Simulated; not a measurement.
# Au2Ba2Sb2, r2SCAN: a self-consistent calculation at fixed positions

Program: an electronic-structure code (development build), plane waves with its own PAW datasets. The cell is disordered. It was generated, and needn't be a real material.

## Input

Lengths are in Å, energies in eV and positions fractional. Keys for the starting density, mixing and convergence are left out.

```yaml
crystal:
  lattice:
    - [5.952536, -0.643247, -0.32003]
    - [-0.573014, 5.663448, -0.567634]
    - [0.045575, -0.022564, 5.904833]
  atoms:
    - { symbol: Au, position: [0.236246, 0.146444, 0.776331] }
    - { symbol: Au, position: [0.430017, 0.749016, 0.020971] }
    - { symbol: Ba, position: [0.88692, 0.526749, 0.858214] }
    - { symbol: Ba, position: [0.48438, 0.293777, 0.30295] }
    - { symbol: Sb, position: [0.665941, 0.956791, 0.66191] }
    - { symbol: Sb, position: [0.931845, 0.027406, 0.222545] }
kpoints:
  mp_grid: { grid: [3, 3, 3], shift: [0.5, 0.0, 0.5] }
magnetization:
  spin_polarized: false
scf:
  occupations: { method: fermi_dirac, width: 0.0301 }
  lower_state_search: "off"
hamiltonian:
  pseudopotentials: { kind: paw }
  xc: r2scan
basis:
  ecutwfc: 500
```

## Result

- Free energy: -51257.0577 eV per cell, -8542.8430 eV per atom (its zero depends on the PAW datasets)
- Energy extrapolated to zero smearing: -51257.0548 eV per cell
- Valence electrons: 88
- k-points at the start of the run: 14
- Spin: not polarised

Electrons near each atom are the smooth valence density's integral over a sphere (radii in Å: Au 1.40, Ba 1.40, Sb 1.40). The spheres may overlap, only waves up to 11 Å⁻¹ are summed, and the values aren't ionic charges.

| Atom | Electrons |
|---|---|
| Au 1 | 17.77 |
| Au 2 | 17.84 |
| Ba 3 | 7.40 |
| Ba 4 | 7.40 |
| Sb 5 | 13.09 |
| Sb 6 | 13.05 |

Long-wave Fourier components of the smooth valence density, as the integral over the cell of the density times exp(-iG·r), in electrons:

| h k l | d, Å | Re | Im |
|---|---|---|---|
| 1 0 0 | 5.861 | -10.1 | -3.42 |
| 0 0 1 | 5.860 | 16.9 | 11.3 |
| 0 1 0 | 5.567 | 25.7 | -0.93 |
| 1 -1 0 | 4.530 | 11.5 | 13.6 |
| 1 0 -1 | 4.292 | -10.6 | -7.17 |
| 0 1 -1 | 4.291 | -8.91 | 8.95 |
| 1 0 1 | 4.010 | 2.73 | -14.0 |
| 0 1 1 | 3.822 | -1.33 | 16.6 |
| 1 1 0 | 3.675 | -4.73 | -9.51 |
| 1 -1 1 | 3.658 | 1.49 | 3.80 |
| 1 -1 -1 | 3.514 | -7.87 | 7.99 |
| 1 1 -1 | 3.295 | -2.23 | 9.88 |
| 1 1 1 | 2.959 | 14.0 | -42.2 |
| 2 0 0 | 2.930 | 1.01 | 9.70 |

This state isn't known to be the ground state.
